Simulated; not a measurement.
# Cl6Cr2, r2SCAN: a self-consistent calculation at fixed positions

Program: an electronic-structure code (development build), plane waves with its own PAW datasets. The cell is a known structure type with other elements put in, at an estimated volume. It was generated, and needn't be a real material.

## Input

Lengths are in Å, energies in eV and positions fractional. Keys for the starting density, mixing and convergence are left out.

```yaml
crystal:
  lattice:
    - [6.18320666, 0.0, 0.0]
    - [-3.09160384, 5.35481909, 0.0]
    - [0.0, 0.0, 5.70672193]
  atoms:
    - { symbol: Cl, position: [0.31, 0.0, 0.25] }
    - { symbol: Cl, position: [0.31, 0.31, 0.75] }
    - { symbol: Cl, position: [0.0, 0.31, 0.25] }
    - { symbol: Cl, position: [0.69, 0.0, 0.75] }
    - { symbol: Cl, position: [0.69, 0.69, 0.25] }
    - { symbol: Cl, position: [0.0, 0.69, 0.75] }
    - { symbol: Cr, position: [0.0, 0.0, 0.0] }
    - { symbol: Cr, position: [0.0, 0.0, 0.5] }
kpoints:
  mp_grid: { grid: [4, 4, 3], shift: [0.0, 0.0, 0.0] }
magnetization:
  spin_polarized: false
scf:
  occupations: { method: fermi_dirac, width: 0.0127 }
  lower_state_search: "off"
hamiltonian:
  pseudopotentials: { kind: paw }
  xc: r2scan
basis:
  ecutwfc: 500
```

## Result

- Free energy: -13273.4839 eV per cell, -1659.1855 eV per atom (its zero depends on the PAW datasets)
- Energy extrapolated to zero smearing: -13273.4795 eV per cell
- Valence electrons: 70
- k-points at the start of the run: 8
- Spin: not polarised

Electrons near each atom are the smooth valence density's integral over a sphere (radii in Å: Cl 1.28, Cr 1.40). The spheres may overlap, only waves up to 11 Å⁻¹ are summed, and the values aren't ionic charges.

| Atom | Electrons |
|---|---|
| Cl 1 | 6.20 |
| Cl 2 | 6.20 |
| Cl 3 | 6.20 |
| Cl 4 | 6.20 |
| Cl 5 | 6.20 |
| Cl 6 | 6.20 |
| Cr 7 | 13.31 |
| Cr 8 | 13.31 |

Long-wave Fourier components of the smooth valence density, as the integral over the cell of the density times exp(-iG·r), in electrons:

| h k l | d, Å | Re | Im |
|---|---|---|---|
| 0 1 0 | 5.355 | 26.8 | 0.00 |
| 1 0 0 | 5.355 | 26.8 | 0.00 |
| 1 -1 0 | 5.355 | 26.8 | 0.00 |
| 1 1 0 | 3.092 | 8.37 | 0.00 |
| 2 -1 0 | 3.092 | 8.37 | 0.00 |
| 1 -2 0 | 3.092 | 8.37 | 0.00 |
| 0 0 2 | 2.853 | -1.54 | 0.00 |
| 1 1 1 | 2.718 | -15.0 | 0.00 |
| 1 1 -1 | 2.718 | 15.0 | 0.00 |
| 2 -1 1 | 2.718 | 15.0 | 0.00 |
| 2 -1 -1 | 2.718 | -15.0 | 0.00 |
| 1 -2 1 | 2.718 | -15.0 | 0.00 |
| 1 -2 -1 | 2.718 | 15.0 | 0.00 |
| 0 2 0 | 2.677 | 14.2 | 0.00 |

This state isn't known to be the ground state. Spin polarisation was switched off, and a magnetic state may lie much lower.
